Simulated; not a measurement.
# Pb2Bi2Cl2O4, HSE06: a self-consistent calculation at fixed positions

Program: an electronic-structure code (development build), plane waves with its own PAW datasets. The cell is strained, with displaced atoms. It was generated, and needn't be a real material.

## Input

Lengths are in Å, energies in eV and positions fractional. Keys for the starting density, mixing and convergence are left out.

```yaml
crystal:
  lattice:
    - [-5.477983, 0.115767, -0.043999]
    - [0.114697, -5.52175, 0.03797]
    - [2.787569, -0.100195, 6.131357]
  atoms:
    - { symbol: Pb, position: [0.383859, 0.735743, 0.768811] }
    - { symbol: Pb, position: [0.597444, 0.258948, 0.236356] }
    - { symbol: Bi, position: [0.095623, 0.762954, 0.20038] }
    - { symbol: Bi, position: [0.906645, 0.266219, 0.823324] }
    - { symbol: Cl, position: [0.744594, 0.758399, 0.483002] }
    - { symbol: Cl, position: [0.243996, 0.252325, 0.500955] }
    - { symbol: O, position: [0.775951, 0.986213, 0.003508] }
    - { symbol: O, position: [0.249098, 0.495391, 0.996983] }
    - { symbol: O, position: [0.26399, 0.045689, 0.996236] }
    - { symbol: O, position: [0.733265, 0.526563, 0.001299] }
kpoints:
  mp_grid: { grid: [3, 2, 2], shift: [0, 0, 0] }
magnetization:
  spin_polarized: false
scf:
  occupations: { method: fermi_dirac }
hamiltonian:
  pseudopotentials: { kind: paw }
  xc: hse06
basis:
  ecutwfc: 420
```

## Result

The hybrid ran on the mesh above. Its free energy and density were then corrected to a 4×3×3 mesh, by adding the change that a PBE run showed between the two meshes.

- Free energy: -53050.7799 eV per cell, -5305.0780 eV per atom (its zero depends on the PAW datasets)
- Valence electrons: 96
- k-points at the start of the run: 8
- Spin: not polarised

Electrons near each atom are the smooth valence density's integral over a sphere (radii in Å: Pb 1.40, Bi 1.40, Cl 1.28, O 0.95). The spheres may overlap, only waves up to 11 Å⁻¹ are summed, and the values aren't ionic charges.

| Atom | Electrons |
|---|---|
| Pb 1 | 11.90 |
| Pb 2 | 11.93 |
| Bi 3 | 12.64 |
| Bi 4 | 12.75 |
| Cl 5 | 6.23 |
| Cl 6 | 6.23 |
| O 7 | 5.71 |
| O 8 | 5.71 |
| O 9 | 5.69 |
| O 10 | 5.69 |

Long-wave Fourier components of the smooth valence density, as its integral over the cell times exp(-iG·r), in electrons:

| h k l | d, Å | Re | Im |
|---|---|---|---|
| 0 0 1 | 6.108 | 22.3 | -1.24 |
| 0 1 0 | 5.518 | -1.79 | -0.38 |
| 1 0 -1 | 5.025 | 2.67 | 0.06 |
| 1 0 0 | 4.967 | 1.90 | -1.15 |
| 0 1 1 | 4.122 | -0.48 | -3.42 |
| 0 1 -1 | 4.068 | -0.83 | 0.72 |
| 1 -1 -1 | 3.799 | 18.8 | 2.44 |
| 1 -1 0 | 3.752 | -8.28 | -0.60 |
| 1 1 -1 | 3.637 | -15.5 | -0.83 |
| 1 1 0 | 3.633 | 11.5 | 0.15 |
| 1 0 -2 | 3.292 | 7.09 | 0.33 |
| 1 0 1 | 3.243 | 5.87 | 0.62 |
| 0 0 2 | 3.054 | -0.67 | 3.04 |
| 1 -1 -2 | 2.873 | 34.2 | 4.04 |

This state isn't known to be the ground state.
